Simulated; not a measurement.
# ReCl2, PBE: a self-consistent calculation at fixed positions

Program: an electronic-structure code (development build), plane waves with its own PAW datasets. The system is an isolated atom, molecule or cluster in a periodic box.

## Input

Lengths are in Å, energies in eV and positions fractional. Keys for the starting density, mixing and convergence are left out.

```yaml
crystal:
  lattice:
    - [15.604232, 0.0, 0.0]
    - [0.0, 15.604232, 0.0]
    - [0.0, 0.0, 15.604232]
  atoms:
    - { symbol: Re, position: [0.5, 0.5, 0.5] }
    - { symbol: Cl, position: [0.627167984, 0.5, 0.588220312] }
    - { symbol: Cl, position: [0.372832016, 0.5, 0.588220312] }
kpoints:
  mp_grid: { grid: [1, 1, 1], shift: [0.0, 0.0, 0.0] }
magnetization:
  spin_polarized: false
scf:
  occupations: { method: gaussian, width: 0.0179 }
  lower_state_search: "off"
hamiltonian:
  pseudopotentials: { kind: paw }
  xc: pbe
basis:
  ecutwfc: 420
```

## Result

- Free energy: -13021.5071 eV per cell, -4340.5024 eV per atom (its zero depends on the PAW datasets)
- Energy extrapolated to zero smearing: -13021.4931 eV per cell
- Valence electrons: 29
- k-points at the start of the run: 1
- Spin: not polarised

Electrons near each atom are the smooth valence density's integral over a sphere (radii in Å: Re 1.40, Cl 1.28). The spheres may overlap, only waves up to 11 Å⁻¹ are summed, and the values aren't ionic charges.

| Atom | Electrons |
|---|---|
| Re 1 | 13.06 |
| Cl 2 | 6.10 |
| Cl 3 | 6.10 |

Long-wave Fourier components of the smooth valence density, as its integral over the cell times exp(-iG·r), in electrons:

| h k l | d, Å | Re | Im |
|---|---|---|---|
| 0 0 1 | 15.604 | -26.2 | 7.31 |
| 0 1 0 | 15.604 | -28.2 | 0.00 |
| 1 0 0 | 15.604 | -24.1 | 0.00 |
| 0 1 1 | 11.034 | 25.4 | -7.11 |
| 0 1 -1 | 11.034 | 25.4 | 7.11 |
| 1 0 1 | 11.034 | 22.0 | -4.99 |
| 1 0 -1 | 11.034 | 22.0 | 4.99 |
| 1 1 0 | 11.034 | 23.4 | 0.00 |
| 1 -1 0 | 11.034 | 23.4 | 0.00 |
| 1 1 1 | 9.009 | -21.4 | 4.86 |
| 1 1 -1 | 9.009 | -21.4 | -4.86 |
| 1 -1 1 | 9.009 | -21.4 | 4.86 |
| 1 -1 -1 | 9.009 | -21.4 | -4.86 |
| 0 0 2 | 7.802 | 19.1 | -11.5 |

This state isn't known to be the ground state.
